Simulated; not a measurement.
# O5CaOsBa, r2SCAN: a self-consistent calculation at fixed positions

Program: an electronic-structure code (development build), plane waves with its own PAW datasets. The system is an isolated atom, molecule or cluster in a periodic box.

## Input

Lengths are in Å, energies in eV and positions fractional. Keys for the starting density, mixing and convergence are left out.

```yaml
crystal:
  lattice:
    - [14.005961, 0.0, 0.0]
    - [0.0, 14.005961, 0.0]
    - [0.0, 0.0, 14.005961]
  atoms:
    - { symbol: O, position: [0.5, 0.5, 0.5] }
    - { symbol: Ca, position: [0.5, 0.339116127, 0.5] }
    - { symbol: O, position: [0.5, 0.339116127, 0.660883873] }
    - { symbol: Os, position: [0.5, 0.640396788, 0.5], spin: 2 }
    - { symbol: O, position: [0.339116127, 0.339116127, 0.5] }
    - { symbol: O, position: [0.640396788, 0.640396788, 0.5] }
    - { symbol: O, position: [0.5, 0.640396788, 0.359603212] }
    - { symbol: Ba, position: [0.65064033, 0.489756458, 0.34935967] }
kpoints:
  mp_grid: { grid: [1, 1, 1], shift: [0.0, 0.0, 0.0] }
magnetization:
  spin_polarized: true
scf:
  occupations: { method: gaussian, width: 0.0108 }
hamiltonian:
  pseudopotentials: { kind: paw }
  xc: r2scan
basis:
  ecutwfc: 500
```

## Result

- Free energy: -22013.0598 eV per cell, -2751.6325 eV per atom (its zero depends on the PAW datasets)
- Energy extrapolated to zero smearing: -22013.0598 eV per cell
- Valence electrons: 66
- k-points at the start of the run: 1 (the crystal's symmetry wasn't imposed)
- Spin: collinear
- Total spin moment of the cell: about 0.0 μB

Electrons near each atom are the smooth valence density's integral over a sphere (radii in Å: O 0.95, Ca 1.40, Os 1.40, Ba 1.40). The spheres may overlap, only waves up to 11 Å⁻¹ are summed, and the values aren't ionic charges. The spin moments are the program's own, from other spheres that don't overlap.

| Atom | Electrons | Spin moment, μB |
|---|---|---|
| O 1 | 5.58 | 0.00 |
| Ca 2 | 8.57 | 0.03 |
| O 3 | 5.32 | -0.99 |
| Os 4 | 14.69 | 0.85 |
| O 5 | 5.31 | -1.00 |
| O 6 | 5.50 | 0.18 |
| O 7 | 5.50 | 0.20 |
| Ba 8 | 7.26 | 0.06 |

Long-wave Fourier components of the smooth valence density, as its integral over the cell times exp(-iG·r), in electrons:

| h k l | d, Å | Re | Im |
|---|---|---|---|
| 0 0 1 | 14.006 | -55.5 | -6.37 |
| 0 1 0 | 14.006 | -44.0 | 2.45 |
| 1 0 0 | 14.006 | -55.5 | 6.40 |
| 0 1 1 | 9.904 | 44.3 | 3.44 |
| 0 1 -1 | 9.904 | 28.7 | -10.1 |
| 1 0 1 | 9.904 | 52.2 | 0.01 |
| 1 0 -1 | 9.904 | 41.6 | -6.85 |
| 1 1 0 | 9.904 | 28.7 | -10.2 |
| 1 -1 0 | 9.904 | 44.3 | -3.47 |
| 1 1 1 | 8.086 | -35.8 | 3.75 |
| 1 1 -1 | 8.086 | -10.1 | 12.3 |
| 1 -1 1 | 8.086 | -35.8 | -3.72 |
| 1 -1 -1 | 8.086 | -41.5 | 3.51 |
| 0 0 2 | 7.003 | 34.0 | 7.64 |

A later search on this cell and these settings reached a state 4.4 meV per atom lower, so the state above isn't the ground state.
